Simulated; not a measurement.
# AlCl2O2H4, a composed functional: a self-consistent calculation at fixed positions

Program: an electronic-structure code (development build), plane waves with its own PAW datasets. The cell is a known structure type with other elements put in, at an estimated volume. It was generated, and needn't be a real material.

## Input

Lengths are in Å, energies in eV and positions fractional. Keys for the starting density, mixing and convergence are left out.

```yaml
crystal:
  lattice:
    - [3.637855, 4.209455, 0.0]
    - [3.637855, -4.209455, 0.0]
    - [0.559567, 0.0, -3.549008]
  atoms:
    - { symbol: Al, position: [0.0, 0.0, 0.0] }
    - { symbol: Cl, position: [0.2441, 0.2441, 0.4297] }
    - { symbol: Cl, position: [0.7559, 0.7559, 0.5703] }
    - { symbol: O, position: [0.2363, 0.7637, 0.0] }
    - { symbol: O, position: [0.7637, 0.2363, 0.0] }
    - { symbol: H, position: [0.390414, 0.770499, 0.852232] }
    - { symbol: H, position: [0.229501, 0.609586, 0.147768] }
    - { symbol: H, position: [0.609586, 0.229501, 0.147768] }
    - { symbol: H, position: [0.770499, 0.390414, 0.852232] }
kpoints:
  mp_grid: { grid: [4, 4, 5], shift: [0.5, 0.5, 0.0] }
magnetization:
  spin_polarized: false
scf:
  occupations: { method: fermi_dirac }
  lower_state_search: "off"
hamiltonian:
  pseudopotentials: { kind: paw }
  xc: { exchange: pbe, correlation: vwn5 }
basis:
  ecutwfc: 420
```

## Result

- Free energy: -3966.3508 eV per cell, -440.7056 eV per atom (its zero depends on the PAW datasets)
- Energy extrapolated to zero smearing: -3966.3164 eV per cell
- Valence electrons: 33
- k-points at the start of the run: 26
- Spin: not polarised

Electrons near each atom are the smooth valence density's integral over a sphere (radii in Å: Al 1.40, Cl 1.28, O 0.95, H 0.66). The spheres may overlap, only waves up to 11 Å⁻¹ are summed, and the values aren't ionic charges.

| Atom | Electrons |
|---|---|
| Al 1 | 2.29 |
| Cl 2 | 6.30 |
| Cl 3 | 6.30 |
| O 4 | 6.09 |
| O 5 | 6.09 |
| H 6 | 1.08 |
| H 7 | 1.08 |
| H 8 | 1.08 |
| H 9 | 1.08 |

Long-wave Fourier components of the smooth valence density, as its integral over the cell times exp(-iG·r), in electrons:

| h k l | d, Å | Re | Im |
|---|---|---|---|
| 0 1 0 | 5.466 | 2.09 | 0.00 |
| 1 0 0 | 5.466 | 2.09 | 0.00 |
| 1 -1 0 | 4.210 | -1.08 | 0.00 |
| 1 1 0 | 3.594 | 3.25 | 0.00 |
| 0 0 1 | 3.549 | 4.19 | 0.00 |
| 0 1 1 | 3.152 | -2.87 | 0.00 |
| 1 0 1 | 3.152 | -2.87 | 0.00 |
| 0 1 -1 | 2.828 | 3.56 | 0.00 |
| 1 0 -1 | 2.828 | 3.56 | 0.00 |
| 1 1 1 | 2.748 | 15.9 | 0.00 |
| 0 2 0 | 2.733 | -15.0 | 0.00 |
| 2 0 0 | 2.733 | -15.0 | 0.00 |
| 1 -1 1 | 2.713 | -14.4 | 0.00 |
| 1 -1 -1 | 2.713 | -14.4 | 0.00 |

This state isn't known to be the ground state.
